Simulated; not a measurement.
# RbZn4As3, a composed functional: a self-consistent calculation at fixed positions

Program: an electronic-structure code (development build), plane waves with its own PAW datasets. The cell is strained, with displaced atoms. It was generated, and needn't be a real material.

## Input

Lengths are in Å, energies in eV and positions fractional. Keys for the starting density, mixing and convergence are left out.

```yaml
crystal:
  lattice:
    - [4.167018, 0.020888, -0.006775]
    - [0.020888, 4.247146, -0.046689]
    - [-0.016819, -0.1159, 10.068007]
  atoms:
    - { symbol: Rb, position: [0.991107, 0.994713, 0.498736] }
    - { symbol: Zn, position: [0.066048, 0.427053, 0.170973] }
    - { symbol: Zn, position: [0.487775, 0.988027, 0.16025] }
    - { symbol: Zn, position: [0.983393, 0.475369, 0.825589] }
    - { symbol: Zn, position: [0.515476, 0.026315, 0.825786] }
    - { symbol: As, position: [0.472637, 0.477777, 0.313523] }
    - { symbol: As, position: [0.548195, 0.496402, 0.7089] }
    - { symbol: As, position: [0.035502, 0.962188, 0.984641] }
kpoints:
  mp_grid: { grid: [4, 4, 2], shift: [0.0, 0.0, 0.0] }
magnetization:
  spin_polarized: false
scf:
  occupations: { method: fermi_dirac }
  lower_state_search: "off"
hamiltonian:
  pseudopotentials: { kind: paw }
  xc: { exchange: slater, correlation: lda }
basis:
  ecutwfc: 420
```

## Result

- Free energy: -30477.5002 eV per cell, -3809.6875 eV per atom (its zero depends on the PAW datasets)
- Energy extrapolated to zero smearing: -30477.4861 eV per cell
- Valence electrons: 102
- k-points at the start of the run: 20
- Spin: not polarised

Electrons near each atom are the smooth valence density's integral over a sphere (radii in Å: Rb 1.40, Zn 1.40, As 1.40). The spheres may overlap, only waves up to 11 Å⁻¹ are summed, and the values aren't ionic charges.

| Atom | Electrons |
|---|---|
| Rb 1 | 7.45 |
| Zn 2 | 11.33 |
| Zn 3 | 11.19 |
| Zn 4 | 11.49 |
| Zn 5 | 11.39 |
| As 6 | 14.15 |
| As 7 | 14.37 |
| As 8 | 14.13 |

Long-wave Fourier components of the smooth valence density, as its integral over the cell times exp(-iG·r), in electrons:

| h k l | d, Å | Re | Im |
|---|---|---|---|
| 0 0 1 | 10.066 | 19.0 | 2.59 |
| 0 0 2 | 5.033 | -23.1 | 4.27 |
| 0 1 0 | 4.246 | -5.68 | -5.68 |
| 1 0 0 | 4.167 | -6.80 | -3.51 |
| 0 1 -1 | 3.944 | 16.3 | 0.42 |
| 0 1 1 | 3.881 | 12.4 | 0.11 |
| 1 0 -1 | 3.854 | 22.9 | -5.54 |
| 1 0 1 | 3.846 | 1.58 | -3.10 |
| 0 0 3 | 3.355 | -12.0 | -3.67 |
| 0 1 -2 | 3.282 | 32.0 | 8.89 |
| 1 0 -2 | 3.215 | 31.7 | -3.09 |
| 0 1 2 | 3.210 | 31.6 | 5.73 |
| 1 0 2 | 3.205 | 28.2 | -1.56 |
| 1 1 0 | 2.989 | 0.59 | -0.81 |

This state isn't known to be the ground state.
